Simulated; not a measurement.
# O6W2, r2SCAN: a self-consistent calculation at fixed positions

Program: an electronic-structure code (development build), plane waves with its own PAW datasets. The cell is strained, with displaced atoms. It was generated, and needn't be a real material.

## Input

Lengths are in Å, energies in eV and positions fractional. Keys for the starting density, mixing and convergence are left out.

```yaml
crystal:
  lattice:
    - [5.6437729, 0.01050616, -0.01459687]
    - [0.01050616, 5.6605696, -0.01594621]
    - [-0.00983542, -0.01074461, 3.81215474]
  atoms:
    - { symbol: O, position: [0.24859807, 0.25474245, 0.47179595] }
    - { symbol: O, position: [0.75288764, 0.73059407, 0.51017173] }
    - { symbol: W, position: [0.23655486, 0.2495162, 0.93259335] }
    - { symbol: W, position: [0.75511635, 0.75269626, 0.06755115] }
    - { symbol: O, position: [0.00700232, 0.99740211, 0.98732912] }
    - { symbol: O, position: [0.49483512, 0.00534495, 0.00966847] }
    - { symbol: O, position: [0.49600297, 0.49225591, 0.00490972] }
    - { symbol: O, position: [0.00191753, 0.49955028, 0.00918481] }
kpoints:
  mp_grid: { grid: [3, 3, 5], shift: [0.0, 0.5, 0.0] }
magnetization:
  spin_polarized: false
scf:
  occupations: { method: fermi_dirac }
  lower_state_search: "off"
hamiltonian:
  pseudopotentials: { kind: paw }
  xc: r2scan
basis:
  ecutwfc: 500
```

## Result

- Free energy: -24207.0121 eV per cell, -3025.8765 eV per atom (its zero depends on the PAW datasets)
- Energy extrapolated to zero smearing: -24207.0110 eV per cell
- Valence electrons: 64
- k-points at the start of the run: 23
- Spin: not polarised

Electrons near each atom are the smooth valence density's integral over a sphere (radii in Å: O 0.95, W 1.40). The spheres may overlap, only waves up to 11 Å⁻¹ are summed, and the values aren't ionic charges.

| Atom | Electrons |
|---|---|
| O 1 | 5.85 |
| O 2 | 5.89 |
| W 3 | 13.10 |
| W 4 | 13.03 |
| O 5 | 5.73 |
| O 6 | 5.66 |
| O 7 | 5.65 |
| O 8 | 5.73 |

Long-wave Fourier components of the smooth valence density, as the integral over the cell of the density times exp(-iG·r), in electrons:

| h k l | d, Å | Re | Im |
|---|---|---|---|
| 0 1 0 | 5.660 | -0.65 | -0.47 |
| 1 0 0 | 5.644 | 1.35 | -0.65 |
| 1 1 0 | 4.004 | -28.1 | -0.48 |
| 1 -1 0 | 3.989 | 28.0 | -0.61 |
| 0 0 1 | 3.812 | 26.1 | -0.94 |
| 0 1 -1 | 3.170 | -4.27 | -0.78 |
| 1 0 -1 | 3.167 | -4.43 | -1.22 |
| 0 1 1 | 3.154 | 5.88 | 0.12 |
| 1 0 1 | 3.151 | 5.72 | 0.14 |
| 0 2 0 | 2.830 | -4.43 | -0.30 |
| 2 0 0 | 2.822 | -4.43 | -0.60 |
| 1 1 -1 | 2.772 | -3.70 | -0.86 |
| 1 -1 1 | 2.756 | 3.06 | 0.46 |
| 1 -1 -1 | 2.756 | 3.45 | 0.06 |

This state isn't known to be the ground state.
